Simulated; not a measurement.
# In2As2O8, PBE: a self-consistent calculation at fixed positions

Program: an electronic-structure code (development build), plane waves with its own PAW datasets. The cell is disordered. It was generated, and needn't be a real material.

## Input

Lengths are in Å, energies in eV and positions fractional. Keys for the starting density, mixing and convergence are left out.

```yaml
crystal:
  lattice:
    - [5.672669, 0.532471, -1.364823]
    - [0.745337, 5.92407, 0.24083]
    - [0.374394, -0.493837, 6.297134]
  atoms:
    - { symbol: In, position: [0.981746, 0.232152, 0.910099] }
    - { symbol: In, position: [0.271894, 0.675279, 0.884735] }
    - { symbol: As, position: [0.537736, 0.099026, 0.103808] }
    - { symbol: As, position: [0.195315, 0.621761, 0.368851] }
    - { symbol: O, position: [0.754181, 0.651163, 0.057886] }
    - { symbol: O, position: [0.074045, 0.115734, 0.347429] }
    - { symbol: O, position: [0.624535, 0.934416, 0.731947] }
    - { symbol: O, position: [0.368621, 0.227402, 0.566648] }
    - { symbol: O, position: [0.755621, 0.388408, 0.334719] }
    - { symbol: O, position: [0.926665, 0.929052, 0.567856] }
    - { symbol: O, position: [0.60279, 0.486936, 0.626383] }
    - { symbol: O, position: [0.657025, 0.758717, 0.378538] }
kpoints:
  mp_grid: { grid: [3, 3, 3], shift: [0.5, 0.5, 0.5] }
magnetization:
  spin_polarized: false
scf:
  occupations: { method: fermi_dirac }
  lower_state_search: "off"
hamiltonian:
  pseudopotentials: { kind: paw }
  xc: pbe
basis:
  ecutwfc: 420
```

## Result

- Free energy: -25413.9527 eV per cell, -2117.8294 eV per atom (its zero depends on the PAW datasets)
- Energy extrapolated to zero smearing: -25413.7664 eV per cell
- Valence electrons: 104
- k-points at the start of the run: 14
- Spin: not polarised

Electrons near each atom are the smooth valence density's integral over a sphere (radii in Å: In 1.40, As 1.40, O 0.95). The spheres may overlap, only waves up to 11 Å⁻¹ are summed, and the values aren't ionic charges.

| Atom | Electrons |
|---|---|
| In 1 | 11.09 |
| In 2 | 11.14 |
| As 3 | 13.28 |
| As 4 | 13.19 |
| O 5 | 5.22 |
| O 6 | 5.17 |
| O 7 | 5.16 |
| O 8 | 5.15 |
| O 9 | 5.14 |
| O 10 | 5.18 |
| O 11 | 5.20 |
| O 12 | 5.14 |

Long-wave Fourier components of the smooth valence density, as its integral over the cell times exp(-iG·r), in electrons:

| h k l | d, Å | Re | Im |
|---|---|---|---|
| 0 0 1 | 6.222 | -0.53 | -5.63 |
| 0 1 0 | 5.853 | -0.13 | 1.79 |
| 1 0 0 | 5.646 | -3.98 | 0.30 |
| 1 0 -1 | 4.613 | -4.43 | 2.66 |
| 1 1 0 | 4.541 | 3.20 | 5.39 |
| 0 1 1 | 4.278 | 6.02 | -3.53 |
| 0 1 -1 | 4.248 | 5.92 | -8.42 |
| 1 1 -1 | 3.938 | -8.89 | -12.2 |
| 1 0 1 | 3.851 | -1.87 | 2.83 |
| 1 -1 0 | 3.710 | -8.35 | 9.64 |
| 1 1 1 | 3.447 | -2.88 | -0.02 |
| 1 -1 -1 | 3.373 | -7.52 | -2.10 |
| 0 0 2 | 3.111 | 7.55 | 12.2 |
| 1 -1 1 | 3.028 | -22.1 | 12.0 |

This state isn't known to be the ground state.
